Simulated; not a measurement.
# NY2H, r2SCAN: a self-consistent calculation at fixed positions

Program: an electronic-structure code (development build), plane waves with its own PAW datasets. The cell is a known structure type with other elements put in, then strained and with its atoms displaced. It was generated, and needn't be a real material.

## Input

Lengths are in Å, energies in eV and positions fractional. Keys for the starting density, mixing and convergence are left out.

```yaml
crystal:
  lattice:
    - [3.638943, 0.019931, 0.028994]
    - [-1.802211, 3.166309, 0.003059]
    - [0.037687, -2.083118, 6.303672]
  atoms:
    - { symbol: "N", position: [0.490581, 0.994894, 0.497133] }
    - { symbol: "Y", position: [0.234694, 0.483609, 0.713169] }
    - { symbol: "Y", position: [0.759418, 0.51332, 0.274067] }
    - { symbol: H, position: [0.004817, 0.018453, 0.000999] }
kpoints:
  mp_grid: { grid: [6, 6, 3], shift: [0.5, 0.5, 0.0] }
magnetization:
  spin_polarized: false
scf:
  occupations: { method: fermi_dirac }
  lower_state_search: "off"
hamiltonian:
  pseudopotentials: { kind: paw }
  xc: r2scan
basis:
  ecutwfc: 500
```

## Result

- Free energy: -8124.0731 eV per cell, -2031.0183 eV per atom (its zero depends on the PAW datasets)
- Energy extrapolated to zero smearing: -8124.0228 eV per cell
- Valence electrons: 28
- k-points at the start of the run: 54
- Spin: not polarised

Electrons near each atom are the smooth valence density's integral over a sphere (radii in Å: N 1.02, Y 1.40, H 0.66). The spheres may overlap, only waves up to 11 Å⁻¹ are summed, and the values aren't ionic charges.

| Atom | Electrons |
|---|---|
| N 1 | 4.74 |
| Y 2 | 8.84 |
| Y 3 | 8.83 |
| H 4 | 0.58 |

Long-wave Fourier components of the smooth valence density, as its integral over the cell times exp(-iG·r), in electrons:

| h k l | d, Å | Re | Im |
|---|---|---|---|
| 0 0 1 | 6.314 | -7.20 | -0.24 |
| 0 0 2 | 3.157 | -5.81 | -0.71 |
| 1 0 0 | 3.138 | -2.07 | -0.23 |
| 0 1 -1 | 3.127 | -1.84 | -0.16 |
| 1 -1 0 | 3.096 | -2.70 | -0.02 |
| 0 1 0 | 3.021 | -6.28 | -0.08 |
| 1 0 -1 | 2.991 | -6.17 | 0.36 |
| 1 -1 1 | 2.990 | -6.05 | -0.29 |
| 1 0 1 | 2.659 | 12.4 | 0.72 |
| 0 1 -2 | 2.625 | 12.2 | -0.67 |
| 1 -1 -1 | 2.609 | 12.3 | -0.17 |
| 0 1 1 | 2.447 | 0.10 | -0.10 |
| 1 -1 2 | 2.429 | 0.73 | 0.13 |
| 1 0 -2 | 2.410 | 0.24 | -0.23 |

This state isn't known to be the ground state.
